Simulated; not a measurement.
# HgC4F6, PBE: a self-consistent calculation at fixed positions

Program: an electronic-structure code (development build), plane waves with its own PAW datasets. The cell is strained, with displaced atoms. It was generated, and needn't be a real material.

## Input

Lengths are in Å, energies in eV and positions fractional. Keys for the starting density, mixing and convergence are left out.

```yaml
crystal:
  lattice:
    - [5.064118, 0.028982, 0.034116]
    - [-1.696337, 5.658013, -0.103525]
    - [-2.136938, -2.52342, 5.470333]
  atoms:
    - { symbol: Hg, position: [0.009786, 0.984047, 0.993001] }
    - { symbol: C, position: [0.205054, 0.137087, 0.806087] }
    - { symbol: C, position: [0.822131, 0.862807, 0.198188] }
    - { symbol: F, position: [0.422634, 0.022177, 0.760637] }
    - { symbol: F, position: [0.629093, 0.972903, 0.260785] }
    - { symbol: C, position: [0.193684, 0.327604, 0.750172] }
    - { symbol: C, position: [0.815312, 0.673092, 0.272578] }
    - { symbol: F, position: [0.359397, 0.425625, 0.634815] }
    - { symbol: F, position: [0.649462, 0.59442, 0.380034] }
    - { symbol: F, position: [0.021763, 0.441181, 0.751971] }
    - { symbol: F, position: [0.959754, 0.537122, 0.188677] }
kpoints:
  mp_grid: { grid: [4, 4, 4], shift: [0.0, 0.5, 0.5] }
magnetization:
  spin_polarized: false
scf:
  occupations: { method: fermi_dirac }
  lower_state_search: "off"
hamiltonian:
  pseudopotentials: { kind: paw }
  xc: pbe
basis:
  ecutwfc: 420
```

## Result

- Free energy: -19658.6139 eV per cell, -1787.1467 eV per atom (its zero depends on the PAW datasets)
- Energy extrapolated to zero smearing: -19658.6139 eV per cell
- Valence electrons: 78
- k-points at the start of the run: 32
- Spin: not polarised

Electrons near each atom are the smooth valence density's integral over a sphere (radii in Å: Hg 1.40, C 1.06, F 0.96). The spheres may overlap, only waves up to 11 Å⁻¹ are summed, and the values aren't ionic charges.

| Atom | Electrons |
|---|---|
| Hg 1 | 18.81 |
| C 2 | 4.49 |
| C 3 | 4.62 |
| F 4 | 6.68 |
| F 5 | 6.78 |
| C 6 | 5.67 |
| C 7 | 5.40 |
| F 8 | 6.78 |
| F 9 | 6.84 |
| F 10 | 6.95 |
| F 11 | 6.84 |

Long-wave Fourier components of the smooth valence density, as its integral over the cell times exp(-iG·r), in electrons:

| h k l | d, Å | Re | Im |
|---|---|---|---|
| 0 0 1 | 5.443 | 12.2 | 1.63 |
| 0 1 0 | 5.115 | 7.52 | 1.73 |
| 0 1 -1 | 4.938 | 2.98 | 1.04 |
| 1 0 -1 | 4.534 | -3.52 | -0.78 |
| 1 0 0 | 4.333 | 14.6 | 1.27 |
| 1 -1 0 | 4.327 | 17.0 | -1.09 |
| 1 -1 -1 | 3.541 | 8.06 | -2.89 |
| 1 1 -1 | 3.262 | 7.32 | 0.52 |
| 1 -1 1 | 3.252 | 3.27 | -4.57 |
| 0 1 1 | 3.117 | 34.3 | 0.54 |
| 0 1 -2 | 2.997 | 13.3 | -3.58 |
| 1 0 -2 | 2.994 | 14.4 | 1.84 |
| 0 2 -1 | 2.832 | 18.0 | 1.00 |
| 1 0 1 | 2.824 | 39.7 | -2.17 |

This state isn't known to be the ground state.
